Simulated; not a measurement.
# B8Os6Sc2, r2SCAN: a self-consistent calculation at fixed positions

Program: an electronic-structure code (development build), plane waves with its own PAW datasets. The cell is a slab in vacuum. It was generated, and needn't be a real material.

## Input

Lengths are in Å, energies in eV and positions fractional. Keys for the starting density, mixing and convergence are left out.

```yaml
crystal:
  lattice:
    - [6.097835, 0.0, 0.0]
    - [-0.288985, -10.021608, 0.0]
    - [0.0, 0.0, 10.927073]
  atoms:
    - { symbol: B, position: [0.313548, 0.748098, 0.022354] }
    - { symbol: B, position: [0.744031, 0.250797, 0.099668] }
    - { symbol: Os, position: [0.457889, 0.385506, 0.141279] }
    - { symbol: Os, position: [0.686991, 0.889927, 0.238175] }
    - { symbol: Os, position: [0.705103, 0.599424, 0.242792] }
    - { symbol: Os, position: [0.46273, 0.115456, 0.129419] }
    - { symbol: B, position: [0.776697, 0.75108, 0.091486] }
    - { symbol: B, position: [0.273301, 0.250584, 0.025509] }
    - { symbol: Sc, position: [0.025647, 0.003073, 0.062944] }
    - { symbol: Sc, position: [0.022876, 0.496573, 0.060562] }
    - { symbol: B, position: [0.37013, 0.891039, 0.150757] }
    - { symbol: B, position: [0.778409, 0.393715, 0.223489] }
    - { symbol: B, position: [0.79847, 0.104654, 0.238836] }
    - { symbol: B, position: [0.36719, 0.615049, 0.155975] }
    - { symbol: Os, position: [0.102703, 0.746748, 0.183437] }
    - { symbol: Os, position: [0.059353, 0.244018, 0.192594] }
kpoints:
  mp_grid: { grid: [3, 2, 1], shift: [0.5, 0.5, 0.0] }
magnetization:
  spin_polarized: false
scf:
  occupations: { method: fermi_dirac, width: 0.1177 }
  lower_state_search: "off"
hamiltonian:
  pseudopotentials: { kind: paw }
  xc: r2scan
basis:
  ecutwfc: 500
```

## Result

- Free energy: -73900.8310 eV per cell, -4618.8019 eV per atom (its zero depends on the PAW datasets)
- Energy extrapolated to zero smearing: -73900.5458 eV per cell
- Valence electrons: 142
- k-points at the start of the run: 3
- Spin: not polarised

Electrons near each atom are the smooth valence density's integral over a sphere (radii in Å: B 1.15, Os 1.40, Sc 1.40). The spheres may overlap, only waves up to 11 Å⁻¹ are summed, and the values aren't ionic charges.

| Atom | Electrons |
|---|---|
| B 1 | 2.42 |
| B 2 | 2.82 |
| Os 3 | 14.89 |
| Os 4 | 14.76 |
| Os 5 | 14.76 |
| Os 6 | 14.87 |
| B 7 | 2.57 |
| B 8 | 2.73 |
| Sc 9 | 9.37 |
| Sc 10 | 9.36 |
| B 11 | 2.82 |
| B 12 | 2.85 |
| B 13 | 2.68 |
| B 14 | 2.72 |
| Os 15 | 14.98 |
| Os 16 | 14.93 |

Long-wave Fourier components of the smooth valence density, as its integral over the cell times exp(-iG·r), in electrons:

| h k l | d, Å | Re | Im |
|---|---|---|---|
| 0 0 1 | 10.927 | 66.7 | -104 |
| 0 1 0 | 10.022 | -0.36 | -1.79 |
| 0 1 1 | 7.386 | 2.90 | -8.65 |
| 0 1 -1 | 7.386 | -1.38 | -10.2 |
| 1 0 0 | 6.095 | 2.54 | 4.14 |
| 0 0 2 | 5.463 | -36.2 | -72.4 |
| 1 0 1 | 5.323 | 14.9 | -10.9 |
| 1 0 -1 | 5.323 | -6.48 | -13.5 |
| 1 -1 0 | 5.276 | 11.0 | -7.46 |
| 1 1 0 | 5.142 | -12.0 | 5.81 |
| 0 2 0 | 5.011 | -6.12 | -1.08 |
| 0 1 2 | 4.797 | -10.4 | -11.3 |
| 0 1 -2 | 4.797 | 13.6 | -9.89 |
| 1 -1 1 | 4.751 | -3.48 | -19.3 |

This state isn't known to be the ground state.
